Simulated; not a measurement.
# V4H2, r2SCAN: a self-consistent calculation at fixed positions

Program: an electronic-structure code (development build), plane waves with its own PAW datasets. The cell is strained, with displaced atoms. It was generated, and needn't be a real material.

## Input

Lengths are in Å, energies in eV and positions fractional. Keys for the starting density, mixing and convergence are left out.

```yaml
crystal:
  lattice:
    - [2.247276, 4.521287, 0.005195]
    - [2.248122, -1.507515, 0.000447]
    - [-1.820048, -1.510459, -4.47337]
  atoms:
    - { symbol: V, position: [0.004905, 0.009161, 0.001284] }
    - { symbol: V, position: [0.496954, 0.493934, 0.995577] }
    - { symbol: V, position: [0.497439, 0.015898, 0.498921] }
    - { symbol: V, position: [0.999705, 0.48877, 0.489712] }
    - { symbol: H, position: [0.744441, 0.488575, 0.752556] }
    - { symbol: H, position: [0.248159, 0.999782, 0.757736] }
kpoints:
  mp_grid: { grid: [4, 7, 4], shift: [0.0, 0.5, 0.5] }
magnetization:
  spin_polarized: false
scf:
  occupations: { method: fermi_dirac }
  lower_state_search: "off"
hamiltonian:
  pseudopotentials: { kind: paw }
  xc: r2scan
basis:
  ecutwfc: 500
```

## Result

- Free energy: -11700.6886 eV per cell, -1950.1148 eV per atom (its zero depends on the PAW datasets)
- Energy extrapolated to zero smearing: -11700.6161 eV per cell
- Valence electrons: 54
- k-points at the start of the run: 56
- Spin: not polarised

Electrons near each atom are the smooth valence density's integral over a sphere (radii in Å: V 1.40, H 0.66). The spheres may overlap, only waves up to 11 Å⁻¹ are summed, and the values aren't ionic charges.

| Atom | Electrons |
|---|---|
| V 1 | 12.41 |
| V 2 | 12.46 |
| V 3 | 12.45 |
| V 4 | 12.39 |
| H 5 | 0.79 |
| H 6 | 0.79 |

Long-wave Fourier components of the smooth valence density, as its integral over the cell times exp(-iG·r), in electrons:

| h k l | d, Å | Re | Im |
|---|---|---|---|
| 0 0 1 | 4.471 | 0.07 | 0.99 |
| 1 0 0 | 4.463 | -0.03 | -0.68 |
| 1 0 -1 | 4.271 | 0.02 | 0.59 |
| 0 1 0 | 2.624 | -0.03 | -2.06 |
| 1 0 1 | 2.620 | 0.02 | -1.03 |
| 0 1 -1 | 2.504 | 0.00 | 0.38 |
| 1 0 -2 | 2.504 | -0.09 | -0.78 |
| 1 -1 0 | 2.500 | 0.05 | -1.40 |
| 2 0 -1 | 2.500 | -0.08 | 1.06 |
| 1 1 -1 | 2.238 | 24.5 | -0.95 |
| 0 0 2 | 2.235 | 24.4 | 1.23 |
| 1 -1 -1 | 2.234 | 24.4 | -0.25 |
| 2 0 0 | 2.232 | 24.4 | 0.03 |
| 2 0 -2 | 2.136 | 25.2 | -0.93 |

This state isn't known to be the ground state.
